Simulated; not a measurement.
# MnSbPd2, LDA with spin-orbit coupling: a self-consistent calculation at fixed positions

Program: an electronic-structure code (development build), plane waves with its own PAW datasets. The cell is strained, with displaced atoms. It was generated, and needn't be a real material.

## Input

Lengths are in Å, energies in eV and positions fractional. Keys for the starting density, mixing and convergence are left out.

```yaml
crystal:
  lattice:
    - [-0.003539, 3.153275, 3.288562]
    - [3.033443, 0.027403, 3.25762]
    - [3.087156, 3.176047, -0.02631]
  atoms:
    - { symbol: Mn, position: [0.989905, 0.014858, 0.004722], spin: 4.5, spin_axis: [-0.00078, 0.6921, 0.7218] }
    - { symbol: Sb, position: [0.508513, 0.485889, 0.515556] }
    - { symbol: Pd, position: [0.24486, 0.225973, 0.281355], spin: 1, spin_axis: [-0.00078, 0.6921, 0.7218] }
    - { symbol: Pd, position: [0.76465, 0.749859, 0.739668], spin: 1, spin_axis: [-0.00078, 0.6921, 0.7218] }
kpoints:
  mp_grid: { grid: [5, 5, 5], shift: [0.0, 0.5, 0.0] }
magnetization:
  noncollinear: true
  spin_orbit: true
scf:
  occupations: { method: cold, width: 0.1881 }
hamiltonian:
  pseudopotentials: { kind: paw_fr }
  xc: lda
basis:
  ecutwfc: 420
```

## Result

- Free energy: -23873.3548 eV per cell, -5968.3387 eV per atom (its zero depends on the PAW datasets)
- Energy extrapolated to zero smearing: -23873.3560 eV per cell
- Valence electrons: 66
- k-points at the start of the run: 125
- Spin: spinor wavefunctions
- Total spin moment of the cell: about (-3.4, 2.1, 1.2) μB

Electrons near each atom are the smooth valence density's integral over a sphere (radii in Å: Mn 1.40, Sb 1.40, Pd 1.40). The spheres may overlap, only waves up to 11 Å⁻¹ are summed, and the values aren't ionic charges. The spin moments are the program's own, under a smooth weight round each atom that overlaps its neighbours', so an atom can show some of a neighbour's spin and they needn't add up to the total.

| Atom | Electrons | Spin moment (x, y, z), μB |
|---|---|---|
| Mn 1 | 14.26 | -2.87, 1.77, 1.06 |
| Sb 2 | 13.31 | 0.00, 0.00, 0.00 |
| Pd 3 | 17.48 | -0.09, 0.06, 0.04 |
| Pd 4 | 17.48 | -0.10, 0.06, 0.04 |

Long-wave Fourier components of the smooth valence density, as the integral over the cell of the density times exp(-iG·r), in electrons:

| h k l | d, Å | Re | Im |
|---|---|---|---|
| 0 0 1 | 3.692 | -2.19 | 0.89 |
| 1 0 0 | 3.655 | 2.93 | 1.23 |
| 1 1 1 | 3.652 | 1.11 | -0.05 |
| 0 1 0 | 3.608 | 3.26 | -1.82 |
| 1 1 0 | 3.286 | -4.26 | -1.14 |
| 1 0 1 | 3.151 | -4.27 | 1.30 |
| 0 1 1 | 3.061 | -4.25 | -1.62 |
| 2 1 1 | 2.276 | 32.8 | -1.62 |
| 0 1 -1 | 2.272 | 32.1 | 3.15 |
| 1 0 -1 | 2.260 | 32.2 | 1.70 |
| 1 2 1 | 2.220 | 31.8 | -0.14 |
| 1 1 2 | 2.214 | 31.5 | -3.23 |
| 1 -1 0 | 2.178 | 31.0 | -1.39 |
| 1 1 -1 | 1.973 | 5.53 | -0.34 |

This state isn't known to be the ground state.
